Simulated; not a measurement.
# Br2InHo, PBE: a self-consistent calculation at fixed positions

Program: an electronic-structure code (development build), plane waves with its own PAW datasets. The cell is a known structure type with other elements put in, then strained and with its atoms displaced. It was generated, and needn't be a real material.

## Input

Lengths are in Å, energies in eV and positions fractional. Keys for the starting density, mixing and convergence are left out.

```yaml
crystal:
  lattice:
    - [-0.010449, 3.777823, 3.774336]
    - [3.760875, 0.006193, 3.757694]
    - [3.768486, 3.768791, -0.001418]
  atoms:
    - { symbol: Br, position: [0.259791, 0.251185, 0.246216] }
    - { symbol: Br, position: [0.747063, 0.746463, 0.742591] }
    - { symbol: In, position: [0.001726, 0.987526, 8.9e-05] }
    - { symbol: Ho, position: [0.50145, 0.51411, 0.492573] }
kpoints:
  mp_grid: { grid: [4, 4, 4], shift: [0.5, 0.5, 0.0] }
magnetization:
  spin_polarized: false
scf:
  occupations: { method: fermi_dirac }
  lower_state_search: "off"
hamiltonian:
  pseudopotentials: { kind: paw }
  xc: pbe
basis:
  ecutwfc: 420
```

## Result

- Free energy: -22484.9340 eV per cell, -5621.2335 eV per atom (its zero depends on the PAW datasets)
- Energy extrapolated to zero smearing: -22484.5664 eV per cell
- Valence electrons: 48
- k-points at the start of the run: 32
- Spin: not polarised

Electrons near each atom are the smooth valence density's integral over a sphere (radii in Å: Br 1.40, In 1.40, Ho 1.40). The spheres may overlap, only waves up to 11 Å⁻¹ are summed, and the values aren't ionic charges.

| Atom | Electrons |
|---|---|
| Br 1 | 6.09 |
| Br 2 | 6.09 |
| In 3 | 11.37 |
| Ho 4 | 18.89 |

Long-wave Fourier components of the smooth valence density, as its integral over the cell times exp(-iG·r), in electrons:

| h k l | d, Å | Re | Im |
|---|---|---|---|
| 1 0 0 | 4.366 | -7.16 | 0.05 |
| 0 0 1 | 4.352 | -6.87 | -0.78 |
| 1 1 1 | 4.350 | -6.18 | 1.51 |
| 0 1 0 | 4.340 | -6.88 | 2.23 |
| 1 0 1 | 3.770 | 16.5 | 0.38 |
| 0 1 1 | 3.770 | 16.4 | -0.31 |
| 1 1 0 | 3.767 | 16.4 | -0.81 |
| 1 0 -1 | 2.671 | 23.8 | -1.03 |
| 2 1 1 | 2.670 | 23.7 | -0.38 |
| 1 -1 0 | 2.667 | 23.7 | 0.27 |
| 1 1 2 | 2.665 | 23.7 | 0.64 |
| 0 1 -1 | 2.659 | 23.6 | -1.29 |
| 1 2 1 | 2.658 | 23.5 | -0.65 |
| 1 -1 -1 | 2.277 | -5.31 | -0.86 |

This state isn't known to be the ground state.
